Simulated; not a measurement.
# SiH4, B3LYP5: a self-consistent calculation at fixed positions

Program: an electronic-structure code (development build), plane waves with its own PAW datasets. The system is an isolated atom, molecule or cluster in a periodic box.

## Input

Lengths are in Å, energies in eV and positions fractional. Keys for the starting density, mixing and convergence are left out.

```yaml
crystal:
  lattice:
    - [13.258479, 0.0, 0.0]
    - [0.0, 13.061322, 0.0]
    - [0.0, 0.0, 13.111386]
  atoms:
    - { symbol: Si, position: [0.517542303, 0.525711704, 0.491087273] }
    - { symbol: H, position: [0.512303946, 0.422013209, 0.449640249] }
    - { symbol: H, position: [0.533731905, 0.538911045, 0.579598192] }
    - { symbol: H, position: [0.415737767, 0.571315871, 0.47672239] }
    - { symbol: H, position: [0.584262233, 0.577986791, 0.420401808] }
kpoints:
  mp_grid: { grid: [1, 1, 1], shift: [0, 0, 0] }
magnetization:
  spin_polarized: false
scf:
  occupations: { method: cold, width: 0.1904 }
hamiltonian:
  pseudopotentials: { kind: paw }
  xc: b3lyp5
basis:
  ecutwfc: 420
```

## Result

- Free energy: -701.4377 eV per cell, -140.2875 eV per atom (its zero depends on the PAW datasets)
- Valence electrons: 8
- k-points at the start of the run: 1
- Spin: not polarised

Electrons near each atom are the smooth valence density's integral over a sphere (radii in Å: Si 1.40, H 0.66). The spheres may overlap, only waves up to 11 Å⁻¹ are summed, and the values aren't ionic charges.

| Atom | Electrons |
|---|---|
| Si 1 | 4.38 |
| H 2 | 0.74 |
| H 3 | 0.93 |
| H 4 | 0.74 |
| H 5 | 0.75 |

Long-wave Fourier components of the smooth valence density, as its integral over the cell times exp(-iG·r), in electrons:

| h k l | d, Å | Re | Im |
|---|---|---|---|
| 1 0 0 | 13.258 | -7.34 | 0.66 |
| 0 0 1 | 13.111 | -7.35 | -0.70 |
| 0 1 0 | 13.061 | -7.24 | 1.28 |
| 1 0 1 | 9.323 | 6.86 | 0.05 |
| 1 0 -1 | 9.323 | 6.64 | -1.14 |
| 1 1 0 | 9.305 | 6.57 | -1.69 |
| 1 -1 0 | 9.305 | 6.74 | 0.48 |
| 0 1 1 | 9.253 | 6.72 | -0.58 |
| 0 1 -1 | 9.253 | 6.59 | -1.73 |
| 1 1 1 | 7.588 | -6.18 | 1.05 |
| 1 1 -1 | 7.588 | -5.95 | 1.91 |
| 1 -1 1 | 7.588 | -6.24 | -1.02 |
| 1 -1 -1 | 7.588 | -6.11 | 0.05 |
| 2 0 0 | 6.629 | 5.65 | -1.16 |

This state isn't known to be the ground state.
